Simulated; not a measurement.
# Li4Pb2Si2S8, a composed functional: a self-consistent calculation at fixed positions

Program: an electronic-structure code (development build), plane waves with its own PAW datasets. The cell is a slab in vacuum. It was generated, and needn't be a real material.

## Input

Lengths are in Å, energies in eV and positions fractional. Keys for the starting density, mixing and convergence are left out.

```yaml
crystal:
  lattice:
    - [10.160158, 0.0, 0.0]
    - [-0.904803, 5.965648, 0.0]
    - [0.0, 0.0, 14.293851]
  atoms:
    - { symbol: Li, position: [0.948793, 0.630035, 0.07542] }
    - { symbol: Li, position: [0.382692, 0.299509, 0.251979] }
    - { symbol: Li, position: [0.682094, 0.960695, 0.17432] }
    - { symbol: Li, position: [0.148961, 0.725606, 0.350229] }
    - { symbol: Pb, position: [0.547032, 0.465001, 0.019944] }
    - { symbol: Pb, position: [0.02682, 0.197495, 0.213265] }
    - { symbol: Si, position: [0.295104, 0.76522, 0.119292] }
    - { symbol: Si, position: [0.773709, 0.517187, 0.30743] }
    - { symbol: S, position: [0.829572, 0.284076, 0.067097] }
    - { symbol: S, position: [0.28432, 0.96088, 0.255703] }
    - { symbol: S, position: [0.28535, 0.441971, 0.142739] }
    - { symbol: S, position: [0.748549, 0.151951, 0.312406] }
    - { symbol: S, position: [0.12786, 0.895005, 0.040072] }
    - { symbol: S, position: [0.599255, 0.608249, 0.218106] }
    - { symbol: S, position: [0.483375, 0.928509, 0.057607] }
    - { symbol: S, position: [0.963217, 0.660266, 0.258579] }
kpoints:
  mp_grid: { grid: [2, 3, 1], shift: [0.0, 0.5, 0.0] }
magnetization:
  spin_polarized: false
scf:
  occupations: { method: fermi_dirac }
  lower_state_search: "off"
hamiltonian:
  pseudopotentials: { kind: paw }
  xc: { exchange: { slater: 0.67, rpbe: 0.33 }, correlation: pbesol }
total_charge: -2
basis:
  ecutwfc: 420
```

## Result

- Free energy: -32335.7099 eV per cell, -2020.9819 eV per atom (its zero depends on the PAW datasets)
- Energy extrapolated to zero smearing: -32335.5941 eV per cell
- Valence electrons: 98
- k-points at the start of the run: 4
- Spin: not polarised

Electrons near each atom are the smooth valence density's integral over a sphere (radii in Å: Li 1.40, Pb 1.40, Si 1.40, S 1.32). The spheres may overlap, only waves up to 11 Å⁻¹ are summed, and the values aren't ionic charges.

| Atom | Electrons |
|---|---|
| Li 1 | 2.92 |
| Li 2 | 3.19 |
| Li 3 | 2.91 |
| Li 4 | 2.80 |
| Pb 5 | 11.81 |
| Pb 6 | 11.82 |
| Si 7 | 3.95 |
| Si 8 | 3.56 |
| S 9 | 5.15 |
| S 10 | 5.39 |
| S 11 | 5.55 |
| S 12 | 5.30 |
| S 13 | 5.26 |
| S 14 | 5.25 |
| S 15 | 5.29 |
| S 16 | 5.41 |

Long-wave Fourier components of the smooth valence density, as its integral over the cell times exp(-iG·r), in electrons:

| h k l | d, Å | Re | Im |
|---|---|---|---|
| 0 0 1 | 14.294 | 38.8 | -63.7 |
| 1 0 0 | 10.045 | 0.49 | 0.78 |
| 1 0 1 | 8.219 | -10.6 | -10.7 |
| 1 0 -1 | 8.219 | -9.09 | 6.72 |
| 0 0 2 | 7.147 | -12.5 | -23.4 |
| 0 1 0 | 5.966 | -6.30 | -4.98 |
| 1 0 2 | 5.823 | -22.3 | 4.04 |
| 1 0 -2 | 5.823 | -10.6 | 0.48 |
| 0 1 1 | 5.505 | -11.7 | -1.26 |
| 0 1 -1 | 5.505 | -2.05 | -1.59 |
| 1 -1 0 | 5.505 | 1.79 | -3.64 |
| 1 -1 1 | 5.137 | 7.93 | -2.24 |
| 1 -1 -1 | 5.137 | 2.47 | -1.95 |
| 2 0 0 | 5.023 | 9.00 | -6.06 |

This state isn't known to be the ground state.
